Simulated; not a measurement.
# C4O8H4, r2SCAN: a self-consistent calculation at fixed positions

Program: an electronic-structure code (development build), plane waves with its own PAW datasets. The cell is strained, with displaced atoms. It was generated, and needn't be a real material.

## Input

Lengths are in Å, energies in eV and positions fractional. Keys for the starting density, mixing and convergence are left out.

```yaml
crystal:
  lattice:
    - [5.30639, -0.043776, -0.098701]
    - [-0.050301, 5.942805, -0.093817]
    - [-2.467596, -0.057021, 5.224912]
  atoms:
    - { symbol: C, position: [0.151281, 0.992767, 0.998015] }
    - { symbol: C, position: [0.852659, 0.488573, 0.50021] }
    - { symbol: C, position: [0.846787, 0.010164, 0.999572] }
    - { symbol: C, position: [0.141093, 0.506763, 0.499197] }
    - { symbol: O, position: [0.168289, 0.104574, 0.826917] }
    - { symbol: O, position: [0.828933, 0.600211, 0.669755] }
    - { symbol: O, position: [0.817391, 0.897512, 0.165718] }
    - { symbol: O, position: [0.165916, 0.401349, 0.324455] }
    - { symbol: O, position: [0.316866, 0.884609, 0.200741] }
    - { symbol: O, position: [0.686261, 0.376893, 0.304664] }
    - { symbol: O, position: [0.682152, 0.116668, 0.795404] }
    - { symbol: O, position: [0.318954, 0.62313, 0.703411] }
    - { symbol: H, position: [0.423311, 0.117411, 0.807279] }
    - { symbol: H, position: [0.575214, 0.619373, 0.685982] }
    - { symbol: H, position: [0.570469, 0.881252, 0.18478] }
    - { symbol: H, position: [0.426446, 0.379479, 0.310311] }
kpoints:
  mp_grid: { grid: [4, 3, 4], shift: [0.0, 0.0, 0.5] }
magnetization:
  spin_polarized: false
scf:
  occupations: { method: fermi_dirac }
  lower_state_search: "off"
hamiltonian:
  pseudopotentials: { kind: paw }
  xc: r2scan
basis:
  ecutwfc: 500
```

## Result

- Free energy: -5611.4302 eV per cell, -350.7144 eV per atom (its zero depends on the PAW datasets)
- Energy extrapolated to zero smearing: -5611.4302 eV per cell
- Valence electrons: 68
- k-points at the start of the run: 24
- Spin: not polarised

Electrons near each atom are the smooth valence density's integral over a sphere (radii in Å: C 1.06, O 0.95, H 0.66). The spheres may overlap, only waves up to 11 Å⁻¹ are summed, and the values aren't ionic charges.

| Atom | Electrons |
|---|---|
| C 1 | 5.40 |
| C 2 | 5.78 |
| C 3 | 5.37 |
| C 4 | 5.49 |
| O 5 | 5.98 |
| O 6 | 6.01 |
| O 7 | 5.98 |
| O 8 | 5.98 |
| O 9 | 5.88 |
| O 10 | 5.96 |
| O 11 | 5.88 |
| O 12 | 5.87 |
| H 13 | 0.53 |
| H 14 | 0.53 |
| H 15 | 0.55 |
| H 16 | 0.52 |

Long-wave Fourier components of the smooth valence density, as its integral over the cell times exp(-iG·r), in electrons:

| h k l | d, Å | Re | Im |
|---|---|---|---|
| 0 1 0 | 5.940 | 0.18 | -0.18 |
| 0 0 1 | 5.176 | -0.02 | 0.21 |
| 1 0 0 | 4.755 | 6.05 | 0.43 |
| 1 0 -1 | 4.690 | -0.32 | -0.35 |
| 0 1 -1 | 3.964 | 23.5 | 0.12 |
| 0 1 1 | 3.844 | 22.8 | 0.39 |
| 1 -1 0 | 3.765 | -2.62 | 0.48 |
| 1 1 -1 | 3.681 | 6.38 | -0.19 |
| 1 -1 -1 | 3.681 | 7.14 | 0.11 |
| 1 1 0 | 3.661 | 1.08 | -0.45 |
| 0 2 0 | 2.970 | 14.7 | -0.02 |
| 1 0 1 | 2.915 | -0.15 | -0.24 |
| 1 0 -2 | 2.871 | 2.87 | 0.29 |
| 1 -1 1 | 2.654 | 6.12 | 1.02 |

This state isn't known to be the ground state.
